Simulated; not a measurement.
# SeTi, r2SCAN: a self-consistent calculation at fixed positions

Program: an electronic-structure code (development build), plane waves with its own PAW datasets. The cell is a known structure type with other elements put in, at an estimated volume. It was generated, and needn't be a real material.

## Input

Lengths are in Å, energies in eV and positions fractional. Keys for the starting density, mixing and convergence are left out.

```yaml
crystal:
  lattice:
    - [0.0, 2.568844, 2.568844]
    - [2.568844, 0.0, 2.568844]
    - [2.568844, 2.568844, 0.0]
  atoms:
    - { symbol: Se, position: [0.5, 0.5, 0.5] }
    - { symbol: Ti, position: [0.0, 0.0, 0.0] }
kpoints:
  mp_grid: { grid: [6, 6, 6], shift: [0.0, 0.0, 0.0] }
magnetization:
  spin_polarized: false
scf:
  occupations: { method: fermi_dirac, width: 0.0415 }
  lower_state_search: "off"
hamiltonian:
  pseudopotentials: { kind: paw }
  xc: r2scan
basis:
  ecutwfc: 500
```

## Result

- Free energy: -7984.3988 eV per cell, -3992.1994 eV per atom (its zero depends on the PAW datasets)
- Energy extrapolated to zero smearing: -7984.3876 eV per cell
- Valence electrons: 28
- k-points at the start of the run: 16
- Spin: not polarised

Electrons near each atom are the smooth valence density's integral over a sphere (radii in Å: Se 1.40, Ti 1.40). The spheres may overlap, only waves up to 11 Å⁻¹ are summed, and the values aren't ionic charges.

| Atom | Electrons |
|---|---|
| Se 1 | 15.44 |
| Ti 2 | 11.06 |

Long-wave Fourier components of the smooth valence density, as the integral over the cell of the density times exp(-iG·r), in electrons:

| h k l | d, Å | Re | Im |
|---|---|---|---|
| 0 0 1 | 2.966 | -3.61 | 0.00 |
| 0 1 0 | 2.966 | -3.61 | 0.00 |
| 1 0 0 | 2.966 | -3.61 | 0.00 |
| 1 1 1 | 2.966 | -3.61 | 0.00 |
| 0 1 1 | 2.569 | 16.1 | 0.00 |
| 1 0 1 | 2.569 | 16.1 | 0.00 |
| 1 1 0 | 2.569 | 16.1 | 0.00 |
| 0 1 -1 | 1.816 | 11.3 | 0.00 |
| 1 0 -1 | 1.816 | 11.3 | 0.00 |
| 1 1 2 | 1.816 | 11.3 | 0.00 |
| 1 2 1 | 1.816 | 11.3 | 0.00 |
| 1 -1 0 | 1.816 | 11.3 | 0.00 |
| 2 1 1 | 1.816 | 11.3 | 0.00 |
| 0 1 2 | 1.549 | -2.56 | 0.00 |

This state isn't known to be the ground state.
